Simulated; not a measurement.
# Sc6Sn2B2, r2SCAN: a self-consistent calculation at fixed positions

Program: an electronic-structure code (development build), plane waves with its own PAW datasets. The cell is disordered. It was generated, and needn't be a real material.

## Input

Lengths are in Å, energies in eV and positions fractional. Keys for the starting density, mixing and convergence are left out.

```yaml
crystal:
  lattice:
    - [5.405893, 0.369356, -0.972667]
    - [-0.029721, 5.503465, 0.772337]
    - [0.194031, 0.217263, 6.996134]
  atoms:
    - { symbol: Sc, position: [0.587681, 0.114795, 0.490401] }
    - { symbol: Sc, position: [0.216105, 0.003944, 0.763789] }
    - { symbol: Sc, position: [0.647763, 0.175621, 0.067305] }
    - { symbol: Sc, position: [0.899993, 0.470931, 0.69821] }
    - { symbol: Sc, position: [0.661998, 0.695584, 0.982092] }
    - { symbol: Sc, position: [0.061601, 0.311063, 0.349746] }
    - { symbol: Sn, position: [0.402523, 0.643169, 0.562594] }
    - { symbol: Sn, position: [0.235834, 0.928626, 0.176338] }
    - { symbol: B, position: [0.025181, 0.862331, 0.459229] }
    - { symbol: B, position: [0.307114, 0.470363, 0.090674] }
kpoints:
  mp_grid: { grid: [4, 4, 3], shift: [0.5, 0.5, 0.0] }
magnetization:
  spin_polarized: false
scf:
  occupations: { method: fermi_dirac }
  lower_state_search: "off"
hamiltonian:
  pseudopotentials: { kind: paw }
  xc: r2scan
basis:
  ecutwfc: 500
```

## Result

- Free energy: -25230.8263 eV per cell, -2523.0826 eV per atom (its zero depends on the PAW datasets)
- Energy extrapolated to zero smearing: -25230.6746 eV per cell
- Valence electrons: 100
- k-points at the start of the run: 24
- Spin: not polarised

Electrons near each atom are the smooth valence density's integral over a sphere (radii in Å: Sc 1.40, Sn 1.40, B 1.15). The spheres may overlap, only waves up to 11 Å⁻¹ are summed, and the values aren't ionic charges.

| Atom | Electrons |
|---|---|
| Sc 1 | 9.54 |
| Sc 2 | 9.60 |
| Sc 3 | 9.63 |
| Sc 4 | 9.53 |
| Sc 5 | 9.56 |
| Sc 6 | 9.66 |
| Sn 7 | 12.50 |
| Sn 8 | 12.46 |
| B 9 | 2.57 |
| B 10 | 2.37 |

Long-wave Fourier components of the smooth valence density, as its integral over the cell times exp(-iG·r), in electrons:

| h k l | d, Å | Re | Im |
|---|---|---|---|
| 0 0 1 | 6.817 | -5.43 | -0.91 |
| 0 1 0 | 5.466 | 7.00 | -0.33 |
| 1 0 0 | 5.434 | -7.28 | -8.12 |
| 0 1 1 | 4.688 | -0.99 | -5.76 |
| 1 0 -1 | 4.614 | 2.69 | 8.39 |
| 1 1 0 | 3.982 | 3.81 | -18.8 |
| 1 0 1 | 3.959 | -7.32 | 6.79 |
| 0 1 -1 | 3.938 | 13.7 | 12.4 |
| 1 -1 0 | 3.738 | -13.1 | -3.32 |
| 1 -1 -1 | 3.647 | 3.67 | -14.4 |
| 1 1 1 | 3.460 | 4.46 | -5.39 |
| 1 1 -1 | 3.416 | -8.15 | -0.94 |
| 0 0 2 | 3.408 | 7.01 | -13.6 |
| 0 1 2 | 3.153 | 2.62 | 4.25 |

This state isn't known to be the ground state.
